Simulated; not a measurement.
# La2Cu2Sn2, PBE0: a self-consistent calculation at fixed positions

Program: an electronic-structure code (development build), plane waves with its own PAW datasets. The cell is a known structure type with other elements put in, at an estimated volume. It was generated, and needn't be a real material.

## Input

Lengths are in Å, energies in eV and positions fractional. Keys for the starting density, mixing and convergence are left out.

```yaml
crystal:
  lattice:
    - [4.57250028, 0.0, 0.0]
    - [-2.28625014, 3.95990567, 0.0]
    - [0.0, 0.0, 8.36259228]
  atoms:
    - { symbol: La, position: [0.0, 0.0, 0.0096] }
    - { symbol: La, position: [0.0, 0.0, 0.5096] }
    - { symbol: Cu, position: [0.3333, 0.6667, 0.25], spin: 1.0 }
    - { symbol: Cu, position: [0.6666, 0.3333, 0.75], spin: 1.0 }
    - { symbol: Sn, position: [0.3333, 0.6667, 0.7773] }
    - { symbol: Sn, position: [0.6666, 0.3333, 0.2773] }
kpoints:
  mp_grid: { grid: [3, 3, 1], shift: [0, 0, 0] }
magnetization:
  spin_polarized: true
scf:
  occupations: { method: gaussian, width: 0.0494 }
  lower_state_search: full
hamiltonian:
  pseudopotentials: { kind: paw }
  xc: pbe0
basis:
  ecutwfc: 420
```

## Result

- Free energy: -37815.0160 eV per cell, -6302.5027 eV per atom (its zero depends on the PAW datasets)
- Energy extrapolated to zero smearing: -37815.0160 eV per cell
- Valence electrons: 88
- Spin: collinear
- Total spin moment of the cell: about 0.7 μB

Electrons near each atom are the smooth valence density's integral over a sphere (radii in Å: La 1.40, Cu 1.40, Sn 1.40). The spheres may overlap, only waves up to 11 Å⁻¹ are summed, and the values aren't ionic charges. The spin moments are the program's own, from other spheres that don't overlap.

| Atom | Electrons | Spin moment, μB |
|---|---|---|
| La 1 | 8.09 | 0.11 |
| La 2 | 8.09 | 0.11 |
| Cu 3 | 18.50 | 0.03 |
| Cu 4 | 18.50 | 0.03 |
| Sn 5 | 12.44 | 0.00 |
| Sn 6 | 12.44 | 0.00 |

Long-wave Fourier components of the smooth valence density, as the integral over the cell of the density times exp(-iG·r), in electrons:

| h k l | d, Å | Re | Im |
|---|---|---|---|
| 0 0 2 | 4.181 | -40.1 | 5.51 |
| 0 1 0 | 3.960 | -14.7 | 0.00 |
| 1 0 0 | 3.960 | -14.7 | -0.01 |
| 1 -1 0 | 3.960 | -14.7 | -0.01 |
| 0 1 1 | 3.579 | 11.1 | 2.80 |
| 0 1 -1 | 3.579 | -11.1 | 2.80 |
| 1 0 1 | 3.579 | -11.1 | -2.80 |
| 1 0 -1 | 3.579 | 11.1 | -2.79 |
| 1 -1 1 | 3.579 | 11.1 | 2.80 |
| 1 -1 -1 | 3.579 | -11.1 | 2.79 |
| 0 1 2 | 2.875 | 28.9 | -3.52 |
| 0 1 -2 | 2.875 | 28.9 | 3.52 |
| 1 0 2 | 2.875 | 28.9 | -3.52 |
| 1 0 -2 | 2.875 | 28.9 | 3.53 |

This state isn't known to be the ground state.
